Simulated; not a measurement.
# BaS, r2SCAN: a self-consistent calculation at fixed positions

Program: an electronic-structure code (development build), plane waves with its own PAW datasets. The cell is a known structure type with other elements put in, then strained and with its atoms displaced. It was generated, and needn't be a real material.

## Input

Lengths are in Å, energies in eV and positions fractional. Keys for the starting density, mixing and convergence are left out.

```yaml
crystal:
  lattice:
    - [-0.003696, 3.386864, 3.396169]
    - [3.314628, 0.071078, 3.321396]
    - [3.276174, 3.273637, 0.109531]
  atoms:
    - { symbol: Ba, position: [0.98772, 0.011357, 0.991677] }
    - { symbol: S, position: [0.494213, 0.494701, 0.518323] }
kpoints:
  mp_grid: { grid: [5, 5, 5], shift: [0.5, 0.5, 0.5] }
magnetization:
  spin_polarized: false
scf:
  occupations: { method: fermi_dirac, width: 0.1445 }
  lower_state_search: "off"
hamiltonian:
  pseudopotentials: { kind: paw }
  xc: r2scan
basis:
  ecutwfc: 500
```

## Result

- Free energy: -6875.0536 eV per cell, -3437.5268 eV per atom (its zero depends on the PAW datasets)
- Energy extrapolated to zero smearing: -6875.0536 eV per cell
- Valence electrons: 16
- k-points at the start of the run: 63
- Spin: not polarised

Electrons near each atom are the smooth valence density's integral over a sphere (radii in Å: Ba 1.40, S 1.32). The spheres may overlap, only waves up to 11 Å⁻¹ are summed, and the values aren't ionic charges.

| Atom | Electrons |
|---|---|
| Ba 1 | 7.31 |
| S 2 | 5.29 |

Long-wave Fourier components of the smooth valence density, as its integral over the cell times exp(-iG·r), in electrons:

| h k l | d, Å | Re | Im |
|---|---|---|---|
| 1 0 0 | 3.882 | 1.08 | 0.24 |
| 1 1 1 | 3.876 | 1.09 | 0.47 |
| 0 1 0 | 3.766 | 1.05 | -0.47 |
| 0 0 1 | 3.708 | 1.07 | 0.68 |
| 1 1 0 | 3.300 | 7.19 | 0.25 |
| 0 1 1 | 3.297 | 7.18 | -0.34 |
| 1 0 1 | 3.291 | 7.13 | 0.26 |
| 2 1 1 | 2.398 | 3.52 | 0.26 |
| 1 2 1 | 2.345 | 3.29 | -0.04 |
| 1 -1 0 | 2.345 | 3.27 | 0.28 |
| 1 0 -1 | 2.320 | 3.16 | 0.25 |
| 1 1 2 | 2.314 | 3.12 | -0.02 |
| 0 1 -1 | 2.268 | 2.90 | -0.02 |
| 2 2 1 | 2.024 | 0.32 | 0.05 |

This state isn't known to be the ground state.
